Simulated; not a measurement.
# Cu4La4Mg2, PBE0: a self-consistent calculation at fixed positions

Program: an electronic-structure code (development build), plane waves with its own PAW datasets. The cell is a known structure type with other elements put in, at an estimated volume. It was generated, and needn't be a real material.

## Input

Lengths are in Å, energies in eV and positions fractional. Keys for the starting density, mixing and convergence are left out.

```yaml
crystal:
  lattice:
    - [8.027232, 0.0, 0.0]
    - [0.0, 8.027232, 0.0]
    - [0.0, 0.0, 3.960913]
  atoms:
    - { symbol: Cu, position: [0.3783, 0.8783, 0.0] }
    - { symbol: Cu, position: [0.1217, 0.3783, 0.0] }
    - { symbol: Cu, position: [0.6217, 0.1217, 0.0] }
    - { symbol: Cu, position: [0.8783, 0.6217, 0.0] }
    - { symbol: La, position: [0.17225, 0.67225, 0.5] }
    - { symbol: La, position: [0.32775, 0.17225, 0.5] }
    - { symbol: La, position: [0.82775, 0.32775, 0.5] }
    - { symbol: La, position: [0.67225, 0.82775, 0.5] }
    - { symbol: Mg, position: [0.0, 0.0, 0.0] }
    - { symbol: Mg, position: [0.5, 0.5, 0.0] }
kpoints:
  mp_grid: { grid: [1, 1, 3], shift: [0, 0, 0] }
magnetization:
  spin_polarized: false
scf:
  occupations: { method: fermi_dirac }
hamiltonian:
  pseudopotentials: { kind: paw }
  xc: pbe0
basis:
  ecutwfc: 420
```

## Result

The hybrid ran on the mesh above. Its free energy and density were then corrected to a 3×3×5 mesh, by adding the change that a PBE run showed between the two meshes.

- Free energy: -55361.3571 eV per cell, -5536.1357 eV per atom (its zero depends on the PAW datasets)
- Valence electrons: 140
- k-points at the start of the run: 2
- Spin: not polarised

Electrons near each atom are the smooth valence density's integral over a sphere (radii in Å: Cu 1.40, La 1.40, Mg 1.40). The spheres may overlap, only waves up to 11 Å⁻¹ are summed, and the values aren't ionic charges.

| Atom | Electrons |
|---|---|
| Cu 1 | 18.48 |
| Cu 2 | 18.48 |
| Cu 3 | 18.48 |
| Cu 4 | 18.48 |
| La 5 | 8.18 |
| La 6 | 8.18 |
| La 7 | 8.18 |
| La 8 | 8.18 |
| Mg 9 | 8.87 |
| Mg 10 | 8.87 |

Long-wave Fourier components of the smooth valence density, as its integral over the cell times exp(-iG·r), in electrons:

| h k l | d, Å | Re | Im |
|---|---|---|---|
| 1 1 0 | 5.676 | -25.8 | 0.00 |
| 1 -1 0 | 5.676 | -25.8 | 0.00 |
| 0 2 0 | 4.014 | 5.59 | 0.00 |
| 2 0 0 | 4.014 | 5.59 | 0.00 |
| 0 0 1 | 3.961 | 57.5 | 0.00 |
| 1 2 0 | 3.590 | 28.4 | 0.00 |
| 1 -2 0 | 3.590 | -28.4 | 0.00 |
| 2 1 0 | 3.590 | -28.4 | 0.00 |
| 2 -1 0 | 3.590 | 28.4 | 0.00 |
| 1 1 1 | 3.248 | -13.0 | 0.00 |
| 1 1 -1 | 3.248 | -13.0 | 0.00 |
| 1 -1 1 | 3.248 | -13.0 | 0.00 |
| 1 -1 -1 | 3.248 | -13.0 | 0.00 |
| 2 2 0 | 2.838 | 18.3 | 0.00 |

This state isn't known to be the ground state.
